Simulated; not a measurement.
# Tb6Al2P4, a composed functional: a self-consistent calculation at fixed positions

Program: an electronic-structure code (development build), plane waves with its own PAW datasets. The cell is a known structure type with other elements put in, at an estimated volume. It was generated, and needn't be a real material.

## Input

Lengths are in Å, energies in eV and positions fractional. Keys for the starting density, mixing and convergence are left out.

```yaml
crystal:
  lattice:
    - [0.0, 0.0, 6.411827]
    - [7.146175, 0.0, 0.0]
    - [3.573087, 6.960478, -3.205913]
  atoms:
    - { symbol: Tb, position: [0.25, 0.5, 0.0] }
    - { symbol: Tb, position: [0.75, 0.5, 0.0] }
    - { symbol: Al, position: [0.25, 0.0, 0.0] }
    - { symbol: Al, position: [0.75, 0.0, 0.0] }
    - { symbol: P, position: [0.10055, 0.09575, 0.2011] }
    - { symbol: P, position: [0.89945, 0.90425, 0.7989] }
    - { symbol: P, position: [0.39945, 0.29685, 0.7989] }
    - { symbol: P, position: [0.60055, 0.70315, 0.2011] }
    - { symbol: Tb, position: [0.30794, 0.00409, 0.61588] }
    - { symbol: Tb, position: [0.69206, 0.99591, 0.38412] }
    - { symbol: Tb, position: [0.19206, 0.61997, 0.38412] }
    - { symbol: Tb, position: [0.80794, 0.38003, 0.61588] }
kpoints:
  mp_grid: { grid: [3, 3, 3], shift: [0.0, 0.0, 0.0] }
magnetization:
  spin_polarized: false
scf:
  occupations: { method: fermi_dirac }
  lower_state_search: "off"
hamiltonian:
  pseudopotentials: { kind: paw }
  xc: { exchange: { pbe: 0.82, b88: 0.18 }, correlation: lda }
basis:
  ecutwfc: 420
```

## Result

- Free energy: -64314.0012 eV per cell, -5359.5001 eV per atom (its zero depends on the PAW datasets)
- Energy extrapolated to zero smearing: -64312.7489 eV per cell
- Valence electrons: 140
- k-points at the start of the run: 8
- Spin: not polarised

Electrons near each atom are the smooth valence density's integral over a sphere (radii in Å: Tb 1.40, Al 1.40, P 1.39). The spheres may overlap, only waves up to 11 Å⁻¹ are summed, and the values aren't ionic charges.

| Atom | Electrons |
|---|---|
| Tb 1 | 16.95 |
| Tb 2 | 16.95 |
| Al 3 | 2.10 |
| Al 4 | 2.10 |
| P 5 | 4.54 |
| P 6 | 4.54 |
| P 7 | 4.54 |
| P 8 | 4.54 |
| Tb 9 | 16.86 |
| Tb 10 | 16.86 |
| Tb 11 | 16.86 |
| Tb 12 | 16.86 |

Long-wave Fourier components of the smooth valence density, as its integral over the cell times exp(-iG·r), in electrons:

| h k l | d, Å | Re | Im |
|---|---|---|---|
| 0 0 1 | 6.960 | -7.18 | 0.00 |
| 0 1 0 | 6.357 | -15.8 | 0.00 |
| 0 1 1 | 6.357 | -15.8 | 0.00 |
| 1 -1 -2 | 3.936 | 23.7 | 0.00 |
| 1 1 1 | 3.936 | 23.7 | 0.00 |
| 1 1 -1 | 3.936 | -23.7 | 0.00 |
| 1 -1 0 | 3.936 | -23.7 | 0.00 |
| 0 1 2 | 3.892 | -45.1 | 0.00 |
| 0 1 -1 | 3.892 | -45.1 | 0.00 |
| 0 2 1 | 3.573 | -16.9 | 0.00 |
| 0 0 2 | 3.480 | 25.5 | 0.00 |
| 2 0 -1 | 3.206 | 32.0 | 0.00 |
| 0 2 0 | 3.179 | 49.5 | 0.00 |
| 0 2 2 | 3.179 | 49.5 | 0.00 |

This state isn't known to be the ground state.
